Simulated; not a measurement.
# P2O2KCr, a composed functional: a self-consistent calculation at fixed positions

Program: an electronic-structure code (development build), plane waves with its own PAW datasets. The cell is a known structure type with other elements put in, then strained and with its atoms displaced. It was generated, and needn't be a real material.

## Input

Lengths are in Å, energies in eV and positions fractional. Keys for the starting density, mixing and convergence are left out.

```yaml
crystal:
  lattice:
    - [1.289364, -3.985088, 0.019148]
    - [0.030226, 2.233066, -3.630023]
    - [5.440478, 4.007474, -0.062424]
  atoms:
    - { symbol: P, position: [0.312784, 0.627119, 0.036462] }
    - { symbol: P, position: [0.638348, 0.373992, 0.930899] }
    - { symbol: O, position: [0.104582, 0.868847, 0.295375] }
    - { symbol: O, position: [0.866242, 0.081682, 0.692732] }
    - { symbol: K, position: [0.526202, 0.472308, 0.528515] }
    - { symbol: Cr, position: [0.035498, 0.027199, 0.022934] }
kpoints:
  mp_grid: { grid: [5, 5, 3], shift: [0.5, 0.0, 0.5] }
magnetization:
  spin_polarized: false
scf:
  occupations: { method: fermi_dirac }
  lower_state_search: "off"
hamiltonian:
  pseudopotentials: { kind: paw }
  xc: { exchange: { rpbe: 0.21, b88: 0.79 }, correlation: pbe }
basis:
  ecutwfc: 420
```

## Result

- Free energy: -7578.5005 eV per cell, -1263.0834 eV per atom (its zero depends on the PAW datasets)
- Energy extrapolated to zero smearing: -7578.4343 eV per cell
- Valence electrons: 45
- k-points at the start of the run: 38
- Spin: not polarised

Electrons near each atom are the smooth valence density's integral over a sphere (radii in Å: P 1.39, O 0.95, K 1.40, Cr 1.40). The spheres may overlap, only waves up to 11 Å⁻¹ are summed, and the values aren't ionic charges.

| Atom | Electrons |
|---|---|
| P 1 | 4.64 |
| P 2 | 4.55 |
| O 3 | 5.56 |
| O 4 | 5.46 |
| K 5 | 7.98 |
| Cr 6 | 14.40 |

Long-wave Fourier components of the smooth valence density, as its integral over the cell times exp(-iG·r), in electrons:

| h k l | d, Å | Re | Im |
|---|---|---|---|
| 0 0 1 | 6.278 | 8.60 | 0.25 |
| 0 1 0 | 3.614 | 8.67 | -1.65 |
| 1 -1 -1 | 3.598 | 10.6 | 0.85 |
| 1 0 0 | 3.562 | 9.01 | -1.05 |
| 0 1 1 | 3.448 | 16.5 | -2.70 |
| 1 -1 0 | 3.399 | 15.7 | -2.57 |
| 1 0 -1 | 3.384 | 18.6 | -0.65 |
| 0 0 2 | 3.139 | 9.83 | -4.59 |
| 1 -1 -2 | 2.902 | 5.02 | 3.25 |
| 0 1 -1 | 2.890 | 3.62 | 0.82 |
| 1 0 1 | 2.874 | 3.16 | -6.55 |
| 0 1 2 | 2.650 | -4.91 | -4.91 |
| 1 -1 1 | 2.612 | -3.19 | 0.75 |
| 1 0 -2 | 2.611 | -3.54 | -0.49 |

This state isn't known to be the ground state.
